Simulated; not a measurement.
# ClAuP4Bi2, PBE: a self-consistent calculation at fixed positions

Program: an electronic-structure code (development build), plane waves with its own PAW datasets. The cell is a known structure type with other elements put in, then strained and with its atoms displaced. It was generated, and needn't be a real material.

## Input

Lengths are in Å, energies in eV and positions fractional. Keys for the starting density, mixing and convergence are left out.

```yaml
crystal:
  lattice:
    - [4.154357, -0.040018, 0.013615]
    - [-0.040018, 4.083815, -0.003185]
    - [0.031537, -0.007378, 9.63826]
  atoms:
    - { symbol: Cl, position: [0.983867, 0.970959, 0.504279] }
    - { symbol: Au, position: [0.037815, 0.00978, 0.979351] }
    - { symbol: P, position: [0.512181, 0.003358, 0.840628] }
    - { symbol: P, position: [0.96896, 0.495433, 0.856859] }
    - { symbol: P, position: [0.508041, 0.018971, 0.157554] }
    - { symbol: P, position: [0.034486, 0.490642, 0.159395] }
    - { symbol: Bi, position: [0.509043, 0.521965, 0.72798] }
    - { symbol: Bi, position: [0.444256, 0.493924, 0.286135] }
kpoints:
  mp_grid: { grid: [4, 5, 2], shift: [0.5, 0.5, 0.5] }
magnetization:
  spin_polarized: false
scf:
  occupations: { method: fermi_dirac, width: 0.0163 }
  lower_state_search: "off"
hamiltonian:
  pseudopotentials: { kind: paw }
  xc: pbe
basis:
  ecutwfc: 420
```

## Result

- Free energy: -42035.0694 eV per cell, -5254.3837 eV per atom (its zero depends on the PAW datasets)
- Energy extrapolated to zero smearing: -42035.0673 eV per cell
- Valence electrons: 76
- k-points at the start of the run: 20
- Spin: not polarised

Electrons near each atom are the smooth valence density's integral over a sphere (radii in Å: Cl 1.28, Au 1.40, P 1.39, Bi 1.40). The spheres may overlap, only waves up to 11 Å⁻¹ are summed, and the values aren't ionic charges.

| Atom | Electrons |
|---|---|
| Cl 1 | 6.14 |
| Au 2 | 18.23 |
| P 3 | 5.14 |
| P 4 | 5.10 |
| P 5 | 4.75 |
| P 6 | 5.01 |
| Bi 7 | 13.41 |
| Bi 8 | 13.41 |

Long-wave Fourier components of the smooth valence density, as its integral over the cell times exp(-iG·r), in electrons:

| h k l | d, Å | Re | Im |
|---|---|---|---|
| 0 0 1 | 9.638 | 16.3 | 2.49 |
| 0 0 2 | 4.819 | -5.36 | 5.73 |
| 1 0 0 | 4.154 | -1.17 | -5.55 |
| 0 1 0 | 4.083 | -1.28 | 0.38 |
| 1 0 1 | 3.824 | 7.88 | -1.89 |
| 1 0 -1 | 3.805 | 16.5 | -3.81 |
| 0 1 -1 | 3.762 | 14.2 | -4.09 |
| 0 1 1 | 3.758 | 10.4 | -0.09 |
| 0 0 3 | 3.213 | 8.33 | 4.38 |
| 1 0 2 | 3.156 | 31.8 | 1.55 |
| 1 0 -2 | 3.136 | 29.1 | -2.08 |
| 0 1 -2 | 3.118 | 29.8 | -2.05 |
| 0 1 2 | 3.113 | 30.6 | 0.75 |
| 1 -1 0 | 2.941 | 23.0 | 0.86 |

This state isn't known to be the ground state.
